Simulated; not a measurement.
# H12Sn4, r2SCAN: a self-consistent calculation at fixed positions

Program: an electronic-structure code (development build), plane waves with its own PAW datasets. The cell is a slab in vacuum. It was generated, and needn't be a real material.

## Input

Lengths are in Å, energies in eV and positions fractional. Keys for the starting density, mixing and convergence are left out.

```yaml
crystal:
  lattice:
    - [4.301205, 0.0, 0.0]
    - [-0.05162, 4.324916, 0.0]
    - [0.0, 0.0, 21.364054]
  atoms:
    - { symbol: H, position: [0.494414, 0.249035, 0.071924] }
    - { symbol: H, position: [0.49602, 0.264476, 0.286968] }
    - { symbol: H, position: [0.00745, 0.48439, 0.018874] }
    - { symbol: H, position: [0.985885, 0.505744, 0.224976] }
    - { symbol: H, position: [0.486654, 0.73773, 0.071629] }
    - { symbol: H, position: [0.526494, 0.723403, 0.27729] }
    - { symbol: H, position: [0.992642, 0.468018, 0.121675] }
    - { symbol: H, position: [0.034032, 0.504083, 0.327193] }
    - { symbol: H, position: [0.787641, 0.993225, 0.181097] }
    - { symbol: H, position: [0.76398, 0.011439, 0.376312] }
    - { symbol: H, position: [0.284294, 0.993047, 0.175176] }
    - { symbol: H, position: [0.224196, 0.970507, 0.380699] }
    - { symbol: Sn, position: [0.007916, 0.977183, 0.076853] }
    - { symbol: Sn, position: [0.002537, 0.995961, 0.279718] }
    - { symbol: Sn, position: [0.520796, 0.493093, 0.178229] }
    - { symbol: Sn, position: [0.517347, 0.500504, 0.378984] }
kpoints:
  mp_grid: { grid: [4, 4, 1], shift: [0.0, 0.0, 0.0] }
magnetization:
  spin_polarized: false
scf:
  occupations: { method: gaussian, width: 0.0165 }
  lower_state_search: "off"
hamiltonian:
  pseudopotentials: { kind: paw }
  xc: r2scan
basis:
  ecutwfc: 500
```

## Result

- Free energy: -24332.0166 eV per cell, -1520.7510 eV per atom (its zero depends on the PAW datasets)
- Energy extrapolated to zero smearing: -24332.0166 eV per cell
- Valence electrons: 68
- k-points at the start of the run: 10
- Spin: not polarised

Electrons near each atom are the smooth valence density's integral over a sphere (radii in Å: H 0.66, Sn 1.40). The spheres may overlap, only waves up to 11 Å⁻¹ are summed, and the values aren't ionic charges.

| Atom | Electrons |
|---|---|
| H 1 | 0.52 |
| H 2 | 0.57 |
| H 3 | 0.50 |
| H 4 | 0.57 |
| H 5 | 0.52 |
| H 6 | 0.57 |
| H 7 | 0.58 |
| H 8 | 0.58 |
| H 9 | 0.57 |
| H 10 | 0.55 |
| H 11 | 0.56 |
| H 12 | 0.55 |
| Sn 13 | 11.89 |
| Sn 14 | 11.95 |
| Sn 15 | 11.94 |
| Sn 16 | 11.94 |

Long-wave Fourier components of the smooth valence density, as its integral over the cell times exp(-iG·r), in electrons:

| h k l | d, Å | Re | Im |
|---|---|---|---|
| 0 0 1 | 21.364 | 7.93 | -50.5 |
| 0 0 2 | 10.682 | -14.5 | -4.22 |
| 0 0 3 | 7.121 | 5.77 | -9.89 |
| 0 0 4 | 5.341 | -10.7 | -8.03 |
| 0 1 0 | 4.325 | -0.44 | 1.25 |
| 1 0 0 | 4.301 | 0.42 | 1.70 |
| 0 0 5 | 4.273 | 0.42 | -0.02 |
| 0 1 1 | 4.239 | 8.79 | 2.13 |
| 0 1 -1 | 4.239 | 7.60 | -0.51 |
| 1 0 1 | 4.216 | 11.5 | 0.58 |
| 1 0 -1 | 4.216 | 8.31 | -1.92 |
| 0 1 2 | 4.009 | 2.14 | -4.99 |
| 0 1 -2 | 4.009 | 1.03 | 6.26 |
| 1 0 2 | 3.990 | 1.68 | -7.56 |

This state isn't known to be the ground state.
